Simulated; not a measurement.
# Sr4Ag8, a composed functional: a self-consistent calculation at fixed positions

Program: an electronic-structure code (development build), plane waves with its own PAW datasets. The cell is strained, with displaced atoms. It was generated, and needn't be a real material.

## Input

Lengths are in Å, energies in eV and positions fractional. Keys for the starting density, mixing and convergence are left out.

```yaml
crystal:
  lattice:
    - [2.598977, 3.923189, 3.935798]
    - [5.025743, -8.067453, 0.306671]
    - [2.532155, 4.210107, -4.164559]
  atoms:
    - { symbol: Sr, position: [0.711405, 0.35914, 0.602316] }
    - { symbol: Sr, position: [0.240115, 0.879417, 0.041426] }
    - { symbol: Sr, position: [0.83775, 0.139045, 0.919668] }
    - { symbol: Sr, position: [0.35732, 0.610147, 0.449732] }
    - { symbol: Ag, position: [0.067664, 0.257142, 0.44698] }
    - { symbol: Ag, position: [0.690807, 0.743163, 0.919763] }
    - { symbol: Ag, position: [0.36291, 0.051796, 0.60836] }
    - { symbol: Ag, position: [0.806981, 0.504985, 0.072942] }
    - { symbol: Ag, position: [0.407127, 0.287358, 0.05506] }
    - { symbol: Ag, position: [0.943093, 0.773444, 0.547216] }
    - { symbol: Ag, position: [0.208256, 0.469533, 0.806484] }
    - { symbol: Ag, position: [0.667981, 0.014215, 0.353058] }
kpoints:
  mp_grid: { grid: [3, 2, 3], shift: [0.0, 0.5, 0.5] }
magnetization:
  spin_polarized: false
scf:
  occupations: { method: gaussian, width: 0.0191 }
  lower_state_search: "off"
hamiltonian:
  pseudopotentials: { kind: paw }
  xc: { exchange: { b88: 0.12, rpbe: 0.88 }, correlation: pbe }
basis:
  ecutwfc: 420
```

## Result

- Free energy: -75005.7438 eV per cell, -6250.4786 eV per atom (its zero depends on the PAW datasets)
- Energy extrapolated to zero smearing: -75005.7435 eV per cell
- Valence electrons: 192
- k-points at the start of the run: 9
- Spin: not polarised

Electrons near each atom are the smooth valence density's integral over a sphere (radii in Å: Sr 1.40, Ag 1.40). The spheres may overlap, only waves up to 11 Å⁻¹ are summed, and the values aren't ionic charges.

| Atom | Electrons |
|---|---|
| Sr 1 | 8.18 |
| Sr 2 | 7.98 |
| Sr 3 | 8.00 |
| Sr 4 | 8.01 |
| Ag 5 | 18.19 |
| Ag 6 | 18.01 |
| Ag 7 | 18.21 |
| Ag 8 | 18.05 |
| Ag 9 | 18.04 |
| Ag 10 | 17.99 |
| Ag 11 | 18.11 |
| Ag 12 | 18.25 |

Long-wave Fourier components of the smooth valence density, as its integral over the cell times exp(-iG·r), in electrons:

| h k l | d, Å | Re | Im |
|---|---|---|---|
| 0 1 0 | 8.547 | -4.14 | -11.8 |
| 0 0 1 | 5.976 | -3.06 | 11.5 |
| 0 1 -1 | 5.924 | -20.9 | 13.5 |
| 1 0 0 | 5.843 | -0.20 | 7.21 |
| 1 -1 0 | 5.531 | 8.12 | -3.21 |
| 1 -1 1 | 4.789 | 15.6 | -6.37 |
| 1 1 0 | 4.332 | -38.7 | 10.5 |
| 1 0 1 | 4.327 | -1.79 | 16.9 |
| 0 2 0 | 4.273 | -3.00 | 4.34 |
| 0 1 1 | 4.268 | -38.3 | -5.32 |
| 0 2 -1 | 4.212 | 2.56 | 12.9 |
| 1 0 -1 | 4.043 | -32.0 | 8.20 |
| 1 -2 1 | 4.043 | 77.7 | 27.1 |
| 1 -2 0 | 3.969 | -23.8 | -12.3 |

This state isn't known to be the ground state.
